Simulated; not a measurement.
# Pt3S4Ge2, Hartree-Fock: a self-consistent calculation at fixed positions

Program: an electronic-structure code (development build), plane waves with its own PAW datasets. The cell is a known structure type with other elements put in, at an estimated volume. It was generated, and needn't be a real material.

## Input

Lengths are in Å, energies in eV and positions fractional. Keys for the starting density, mixing and convergence are left out.

```yaml
crystal:
  lattice:
    - [-4.965819, 0.0, 2.921877]
    - [4.965819, 0.0, 2.921877]
    - [0.0, 6.218705, 2.921877]
  atoms:
    - { symbol: Pt, position: [0.0, 0.0, 0.0] }
    - { symbol: S, position: [0.719, 0.049, 0.232] }
    - { symbol: S, position: [0.281, 0.951, 0.768] }
    - { symbol: S, position: [0.951, 0.281, 0.768] }
    - { symbol: S, position: [0.049, 0.719, 0.232] }
    - { symbol: Pt, position: [0.0, 0.5, 0.0] }
    - { symbol: Pt, position: [0.5, 0.0, 0.0] }
    - { symbol: Ge, position: [0.658, 0.658, 0.684] }
    - { symbol: Ge, position: [0.342, 0.342, 0.316] }
kpoints:
  mp_grid: { grid: [2, 2, 2], shift: [0, 0, 0] }
magnetization:
  spin_polarized: false
scf:
  occupations: { method: fermi_dirac }
hamiltonian:
  pseudopotentials: { kind: paw }
  xc: hf
basis:
  ecutwfc: 420
```

## Result

The hybrid ran on the mesh above. Its free energy and density were then corrected to a 4×4×3 mesh, by adding the change that a PBE run showed between the two meshes.

- Free energy: -49231.6745 eV per cell, -5470.1861 eV per atom (its zero depends on the PAW datasets)
- Valence electrons: 106
- k-points at the start of the run: 5
- Spin: not polarised

Electrons near each atom are the smooth valence density's integral over a sphere (radii in Å: Pt 1.40, S 1.32, Ge 1.40). The spheres may overlap, only waves up to 11 Å⁻¹ are summed, and the values aren't ionic charges.

| Atom | Electrons |
|---|---|
| Pt 1 | 17.92 |
| S 2 | 6.00 |
| S 3 | 6.00 |
| S 4 | 6.00 |
| S 5 | 6.00 |
| Pt 6 | 17.75 |
| Pt 7 | 17.75 |
| Ge 8 | 12.04 |
| Ge 9 | 12.04 |

Long-wave Fourier components of the smooth valence density, as its integral over the cell times exp(-iG·r), in electrons:

| h k l | d, Å | Re | Im |
|---|---|---|---|
| 0 0 1 | 6.219 | 39.7 | 0.00 |
| 0 1 0 | 4.668 | 8.45 | 0.00 |
| 0 1 1 | 4.668 | 8.44 | 0.00 |
| 1 0 0 | 4.668 | 8.45 | 0.00 |
| 1 0 1 | 4.668 | 8.44 | 0.00 |
| 1 -1 1 | 3.880 | -22.5 | 0.00 |
| 1 -1 -1 | 3.880 | -22.5 | 0.00 |
| 0 1 2 | 3.201 | 27.1 | 0.00 |
| 0 1 -1 | 3.201 | 27.1 | 0.00 |
| 1 0 2 | 3.201 | 27.1 | 0.00 |
| 1 0 -1 | 3.201 | 27.1 | 0.00 |
| 0 0 2 | 3.109 | 10.2 | 0.00 |
| 1 1 1 | 2.922 | 17.7 | 0.00 |
| 1 -2 0 | 2.806 | -6.65 | 0.00 |

This state isn't known to be the ground state.
